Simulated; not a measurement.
# S8Cu2Ca2Pr4, BLYP: a self-consistent calculation at fixed positions

Program: an electronic-structure code (development build), plane waves with its own PAW datasets. The cell is a known structure type with other elements put in, at an estimated volume. It was generated, and needn't be a real material.

## Input

Lengths are in Å, energies in eV and positions fractional. Keys for the starting density, mixing and convergence are left out.

```yaml
crystal:
  lattice:
    - [3.984398, 0.0, 0.0]
    - [1.992199, -6.813951, 0.0]
    - [0.0, 0.0, -13.672293]
  atoms:
    - { symbol: S, position: [0.26108, 0.47784, 0.38974] }
    - { symbol: S, position: [0.73892, 0.52216, 0.88974] }
    - { symbol: S, position: [0.73892, 0.52216, 0.61026] }
    - { symbol: S, position: [0.26108, 0.47784, 0.11026] }
    - { symbol: S, position: [0.4256, 0.1488, 0.75] }
    - { symbol: S, position: [0.5744, 0.8512, 0.25] }
    - { symbol: Cu, position: [0.83516, 0.32968, 0.75] }
    - { symbol: Cu, position: [0.16484, 0.67032, 0.25] }
    - { symbol: Ca, position: [0.10719, 0.78562, 0.75] }
    - { symbol: Ca, position: [0.89281, 0.21438, 0.25] }
    - { symbol: S, position: [0.0, 0.0, 0.0] }
    - { symbol: S, position: [0.0, 0.0, 0.5] }
    - { symbol: Pr, position: [0.36588, 0.26824, 0.93847] }
    - { symbol: Pr, position: [0.63412, 0.73176, 0.43847] }
    - { symbol: Pr, position: [0.63412, 0.73176, 0.06153] }
    - { symbol: Pr, position: [0.36588, 0.26824, 0.56153] }
kpoints:
  mp_grid: { grid: [5, 3, 2], shift: [0.0, 0.0, 0.0] }
magnetization:
  spin_polarized: false
scf:
  occupations: { method: fermi_dirac }
  lower_state_search: "off"
hamiltonian:
  pseudopotentials: { kind: paw }
  xc: blyp
basis:
  ecutwfc: 420
```

## Result

- Free energy: -52007.3628 eV per cell, -3250.4602 eV per atom (its zero depends on the PAW datasets)
- Energy extrapolated to zero smearing: -52006.4359 eV per cell
- Valence electrons: 158
- k-points at the start of the run: 16
- Spin: not polarised

Electrons near each atom are the smooth valence density's integral over a sphere (radii in Å: S 1.32, Cu 1.40, Ca 1.40, Pr 1.40). The spheres may overlap, only waves up to 11 Å⁻¹ are summed, and the values aren't ionic charges.

| Atom | Electrons |
|---|---|
| S 1 | 5.51 |
| S 2 | 5.51 |
| S 3 | 5.51 |
| S 4 | 5.51 |
| S 5 | 5.52 |
| S 6 | 5.52 |
| Cu 7 | 18.79 |
| Cu 8 | 18.79 |
| Ca 9 | 8.27 |
| Ca 10 | 8.27 |
| S 11 | 5.41 |
| S 12 | 5.41 |
| Pr 13 | 10.55 |
| Pr 14 | 10.55 |
| Pr 15 | 10.55 |
| Pr 16 | 10.55 |

Long-wave Fourier components of the smooth valence density, as its integral over the cell times exp(-iG·r), in electrons:

| h k l | d, Å | Re | Im |
|---|---|---|---|
| 0 0 2 | 6.836 | -18.1 | 0.00 |
| 0 1 0 | 6.814 | -22.3 | 0.00 |
| 0 1 1 | 6.098 | 36.6 | 0.00 |
| 0 1 -1 | 6.098 | -36.6 | 0.00 |
| 0 1 2 | 4.826 | 10.4 | 0.00 |
| 0 1 -2 | 4.826 | 10.4 | 0.00 |
| 1 0 0 | 3.824 | 6.41 | 0.00 |
| 1 1 0 | 3.824 | 6.41 | 0.00 |
| 0 1 3 | 3.788 | 4.28 | 0.00 |
| 0 1 -3 | 3.788 | -4.28 | 0.00 |
| 1 0 1 | 3.683 | -16.9 | 0.00 |
| 1 0 -1 | 3.683 | 16.9 | 0.00 |
| 1 1 1 | 3.683 | 16.9 | 0.00 |
| 1 1 -1 | 3.683 | -16.9 | 0.00 |

This state isn't known to be the ground state.
